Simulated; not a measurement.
# Sn3NiSr, PBE +U: a self-consistent calculation at fixed positions

Program: an electronic-structure code (development build), plane waves with its own PAW datasets. The cell is strained, with displaced atoms. It was generated, and needn't be a real material.

## Input

Lengths are in Å, energies in eV and positions fractional. Keys for the starting density, mixing and convergence are left out.

```yaml
crystal:
  lattice:
    - [-0.055015, 4.633571, -0.040917]
    - [4.572, -0.055015, 0.107412]
    - [2.135218, 2.336237, -5.275182]
  atoms:
    - { symbol: Sn, position: [0.766146, 0.202382, 0.501089] }
    - { symbol: Sn, position: [0.231996, 0.749766, 0.528095] }
    - { symbol: Sn, position: [0.399097, 0.418737, 0.137198] }
    - { symbol: Ni, position: [0.668515, 0.678911, 0.652908] }
    - { symbol: Sr, position: [0.999266, 0.963551, 0.016207] }
kpoints:
  mp_grid: { grid: [4, 4, 4], shift: [0.5, 0.5, 0.0] }
magnetization:
  spin_polarized: false
scf:
  occupations: { method: methfessel_paxton, width: 0.0544 }
  lower_state_search: "off"
hamiltonian:
  pseudopotentials: { kind: paw }
  xc: pbe
  hubbard:
    projectors: all-electron-ortho-atomic
    sites: [{ species: Ni, l: d, u: 7.25, j: 0.93 }]
basis:
  ecutwfc: 420
```

## Result

- Free energy: -27455.0174 eV per cell, -5491.0035 eV per atom (its zero depends on the PAW datasets)
- Energy extrapolated to zero smearing: -27455.0172 eV per cell
- Valence electrons: 70
- k-points at the start of the run: 32
- Spin: not polarised

Electrons near each atom are the smooth valence density's integral over a sphere (radii in Å: Sn 1.40, Ni 1.38, Sr 1.40). The spheres may overlap, only waves up to 11 Å⁻¹ are summed, and the values aren't ionic charges.

| Atom | Electrons |
|---|---|
| Sn 1 | 12.49 |
| Sn 2 | 12.42 |
| Sn 3 | 12.38 |
| Ni 4 | 18.22 |
| Sr 5 | 8.10 |

Eigenvalues of the Hubbard occupation matrices (for one spin):

- Ni 4 3d: 0.87 0.92 0.94 0.94 0.94

Long-wave Fourier components of the smooth valence density, as the integral over the cell of the density times exp(-iG·r), in electrons:

| h k l | d, Å | Re | Im |
|---|---|---|---|
| 0 0 1 | 5.303 | -17.3 | 6.08 |
| 1 0 1 | 4.271 | -11.0 | -12.4 |
| 0 1 0 | 4.268 | -6.55 | 11.0 |
| 1 0 0 | 4.219 | -7.42 | 7.59 |
| 0 1 1 | 4.126 | -15.7 | -9.51 |
| 1 -1 0 | 3.291 | 11.1 | 3.35 |
| 1 1 1 | 3.215 | 10.3 | 1.91 |
| 0 1 -1 | 2.861 | 14.9 | -8.72 |
| 1 -1 1 | 2.855 | 16.4 | 0.22 |
| 1 0 2 | 2.834 | 12.9 | 8.38 |
| 1 0 -1 | 2.788 | 13.9 | -8.76 |
| 1 1 0 | 2.775 | 14.5 | -0.56 |
| 1 -1 -1 | 2.741 | 15.4 | -6.20 |
| 0 1 2 | 2.735 | 19.2 | 8.22 |

This state isn't known to be the ground state. Spin polarisation was switched off, and a magnetic state may lie much lower.
